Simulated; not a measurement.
# Cs5Cl5, a composed functional: a self-consistent calculation at fixed positions

Program: an electronic-structure code (development build), plane waves with its own PAW datasets. The cell is a slab in vacuum. It was generated, and needn't be a real material.

## Input

Lengths are in Å, energies in eV and positions fractional. Keys for the starting density, mixing and convergence are left out.

```yaml
crystal:
  lattice:
    - [4.03491, 0.0, 0.0]
    - [0.190693, 4.136036, 0.0]
    - [0.0, 0.0, 29.9341]
  atoms:
    - { symbol: Cs, position: [0.980301, 0.01506, 0.031464] }
    - { symbol: Cs, position: [0.015274, 0.083455, 0.16575] }
    - { symbol: Cs, position: [0.024167, 0.150015, 0.317287] }
    - { symbol: Cs, position: [0.084371, 0.222303, 0.453507] }
    - { symbol: Cs, position: [0.056734, 0.2756, 0.592028] }
    - { symbol: Cl, position: [0.509633, 0.54528, 0.10151] }
    - { symbol: Cl, position: [0.53346, 0.598955, 0.245382] }
    - { symbol: Cl, position: [0.523866, 0.668316, 0.380753] }
    - { symbol: Cl, position: [0.567531, 0.727274, 0.521159] }
    - { symbol: Cl, position: [0.572451, 0.820397, 0.656364] }
kpoints:
  mp_grid: { grid: [5, 4, 1], shift: [0.5, 0.5, 0.0] }
magnetization:
  spin_polarized: false
scf:
  occupations: { method: methfessel_paxton, width: 0.1015 }
  lower_state_search: "off"
hamiltonian:
  pseudopotentials: { kind: paw }
  xc: { exchange: r2scan, correlation: pbesol }
basis:
  ecutwfc: 500
```

## Result

- Free energy: -33932.3052 eV per cell, -3393.2305 eV per atom (its zero depends on the PAW datasets)
- Energy extrapolated to zero smearing: -33932.3023 eV per cell
- Valence electrons: 80
- k-points at the start of the run: 10
- Spin: not polarised

Electrons near each atom are the smooth valence density's integral over a sphere (radii in Å: Cs 1.40, Cl 1.28). The spheres may overlap, only waves up to 11 Å⁻¹ are summed, and the values aren't ionic charges.

| Atom | Electrons |
|---|---|
| Cs 1 | 6.69 |
| Cs 2 | 6.69 |
| Cs 3 | 6.70 |
| Cs 4 | 6.70 |
| Cs 5 | 6.70 |
| Cl 6 | 6.25 |
| Cl 7 | 6.23 |
| Cl 8 | 6.26 |
| Cl 9 | 6.25 |
| Cl 10 | 6.12 |

Long-wave Fourier components of the smooth valence density, as its integral over the cell times exp(-iG·r), in electrons:

| h k l | d, Å | Re | Im |
|---|---|---|---|
| 0 0 1 | 29.934 | -16.6 | -24.3 |
| 0 0 2 | 14.967 | 7.96 | -15.7 |
| 0 0 3 | 9.978 | 4.15 | -1.46 |
| 0 0 4 | 7.484 | -5.84 | -5.46 |
| 0 0 5 | 5.987 | 0.40 | -5.62 |
| 0 0 6 | 4.989 | 3.98 | 0.69 |
| 0 0 7 | 4.276 | -2.40 | -0.94 |
| 0 1 0 | 4.136 | 1.80 | 1.97 |
| 0 1 1 | 4.097 | 0.66 | 1.58 |
| 0 1 -1 | 4.097 | 4.84 | -3.55 |
| 1 0 0 | 4.031 | -1.24 | 1.67 |
| 1 0 1 | 3.995 | 2.73 | -0.28 |
| 1 0 -1 | 3.995 | 4.83 | 1.81 |
| 0 1 2 | 3.987 | 3.26 | -3.07 |

This state isn't known to be the ground state.
